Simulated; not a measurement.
# F6TiAg, r2SCAN: a self-consistent calculation at fixed positions

Program: an electronic-structure code (development build), plane waves with its own PAW datasets. The cell is strained, with displaced atoms. It was generated, and needn't be a real material.

## Input

Lengths are in Å, energies in eV and positions fractional. Keys for the starting density, mixing and convergence are left out.

```yaml
crystal:
  lattice:
    - [5.19144, 0.004757, 0.031507]
    - [-2.471048, 4.521831, 0.009223]
    - [-0.099894, -2.962972, 4.882812]
  atoms:
    - { symbol: F, position: [0.635789, 0.479789, 0.763533] }
    - { symbol: F, position: [0.430035, 0.585268, 0.309948] }
    - { symbol: Ti, position: [0.523726, 0.04607, 0.505933] }
    - { symbol: F, position: [0.237788, 0.881033, 0.772711] }
    - { symbol: F, position: [0.769426, 0.149467, 0.278483] }
    - { symbol: F, position: [0.858799, 0.127361, 0.689735] }
    - { symbol: F, position: [0.107483, 0.820106, 0.257849] }
    - { symbol: Ag, position: [0.015875, 0.049026, 0.052017] }
kpoints:
  mp_grid: { grid: [4, 5, 4], shift: [0.5, 0.5, 0.5] }
magnetization:
  spin_polarized: false
scf:
  occupations: { method: methfessel_paxton, width: 0.1255 }
  lower_state_search: "off"
hamiltonian:
  pseudopotentials: { kind: paw }
  xc: r2scan
basis:
  ecutwfc: 500
```

## Result

- Free energy: -14970.0750 eV per cell, -1871.2594 eV per atom (its zero depends on the PAW datasets)
- Energy extrapolated to zero smearing: -14970.0719 eV per cell
- Valence electrons: 73
- k-points at the start of the run: 40
- Spin: not polarised

Electrons near each atom are the smooth valence density's integral over a sphere (radii in Å: F 0.96, Ti 1.40, Ag 1.40). The spheres may overlap, only waves up to 11 Å⁻¹ are summed, and the values aren't ionic charges.

| Atom | Electrons |
|---|---|
| F 1 | 6.74 |
| F 2 | 6.72 |
| Ti 3 | 11.97 |
| F 4 | 6.66 |
| F 5 | 6.78 |
| F 6 | 6.74 |
| F 7 | 6.70 |
| Ag 8 | 18.01 |

Long-wave Fourier components of the smooth valence density, as the integral over the cell of the density times exp(-iG·r), in electrons:

| h k l | d, Å | Re | Im |
|---|---|---|---|
| 0 0 1 | 4.899 | 1.00 | -4.68 |
| 1 0 0 | 4.366 | 6.77 | 2.71 |
| 0 1 -1 | 4.304 | 1.89 | 2.92 |
| 1 -1 0 | 4.264 | 2.50 | 1.37 |
| 0 1 0 | 3.880 | 25.2 | -3.92 |
| 1 0 -1 | 3.856 | 25.4 | 0.44 |
| 1 -1 1 | 3.795 | 28.8 | -4.97 |
| 1 0 1 | 2.875 | 14.8 | -8.51 |
| 1 -1 -1 | 2.841 | 10.5 | 1.05 |
| 0 1 -2 | 2.830 | 19.2 | 3.95 |
| 1 1 -1 | 2.640 | 2.80 | -3.29 |
| 2 -1 0 | 2.595 | 1.75 | 0.19 |
| 1 -2 1 | 2.576 | 5.44 | 4.93 |
| 0 1 1 | 2.483 | 6.26 | -2.41 |

This state isn't known to be the ground state.
